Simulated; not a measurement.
# HgCu2I4, LDA: a self-consistent calculation at fixed positions

Program: an electronic-structure code (development build), plane waves with its own PAW datasets. The cell is strained, with displaced atoms. It was generated, and needn't be a real material.

## Input

Lengths are in Å, energies in eV and positions fractional. Keys for the starting density, mixing and convergence are left out.

```yaml
crystal:
  lattice:
    - [6.038844, -0.027112, -0.049909]
    - [-0.027112, 6.117221, 0.025398]
    - [-0.05036, 0.025628, 6.154297]
  atoms:
    - { symbol: Hg, position: [0.993134, 0.997192, 0.998406] }
    - { symbol: Cu, position: [0.006337, 0.505473, 0.497766], spin: 1, spin_axis: [-0.22317, -0.83243, 0.50721] }
    - { symbol: Cu, position: [0.496402, 0.009374, 0.498437], spin: 1, spin_axis: [0.43752, 0.25527, -0.86221] }
    - { symbol: I, position: [0.25268, 0.251366, 0.279215] }
    - { symbol: I, position: [0.265123, 0.742553, 0.728402] }
    - { symbol: I, position: [0.745152, 0.740529, 0.279023] }
    - { symbol: I, position: [0.742739, 0.254974, 0.718469] }
kpoints:
  mp_grid: { grid: [3, 3, 3], shift: [0.5, 0.0, 0.0] }
magnetization:
  noncollinear: true
  spin_orbit: false
scf:
  occupations: { method: fermi_dirac, width: 0.1246 }
hamiltonian:
  pseudopotentials: { kind: paw }
  xc: lda
basis:
  ecutwfc: 420
```

## Result

- Free energy: -56058.4212 eV per cell, -8008.3459 eV per atom (its zero depends on the PAW datasets)
- Energy extrapolated to zero smearing: -56058.4162 eV per cell
- Valence electrons: 126
- k-points at the start of the run: 14
- Spin: spinor wavefunctions, with every site's spin moment under 0.01 μB

Electrons near each atom are the smooth valence density's integral over a sphere (radii in Å: Hg 1.40, Cu 1.40, I 1.40). The spheres may overlap, only waves up to 11 Å⁻¹ are summed, and the values aren't ionic charges.

| Atom | Electrons |
|---|---|
| Hg 1 | 18.60 |
| Cu 2 | 18.60 |
| Cu 3 | 18.64 |
| I 4 | 15.18 |
| I 5 | 15.15 |
| I 6 | 15.16 |
| I 7 | 15.17 |

Long-wave Fourier components of the smooth valence density, as the integral over the cell of the density times exp(-iG·r), in electrons:

| h k l | d, Å | Re | Im |
|---|---|---|---|
| 0 0 1 | 6.154 | -28.0 | -0.18 |
| 0 1 0 | 6.117 | 15.4 | -0.15 |
| 1 0 0 | 6.038 | 14.7 | -0.31 |
| 0 1 1 | 4.356 | 15.7 | 1.60 |
| 1 0 -1 | 4.346 | 15.8 | 2.03 |
| 0 1 -1 | 4.321 | 16.0 | 1.39 |
| 1 -1 0 | 4.316 | -17.1 | -0.52 |
| 1 1 0 | 4.278 | -17.3 | 1.51 |
| 1 0 1 | 4.275 | 15.9 | -0.17 |
| 1 -1 -1 | 3.563 | 46.1 | 46.2 |
| 1 1 -1 | 3.522 | 45.7 | -46.1 |
| 1 -1 1 | 3.505 | 43.4 | -42.6 |
| 1 1 1 | 3.503 | 45.0 | 44.5 |
| 0 0 2 | 3.077 | 3.50 | 1.59 |

This state isn't known to be the ground state.
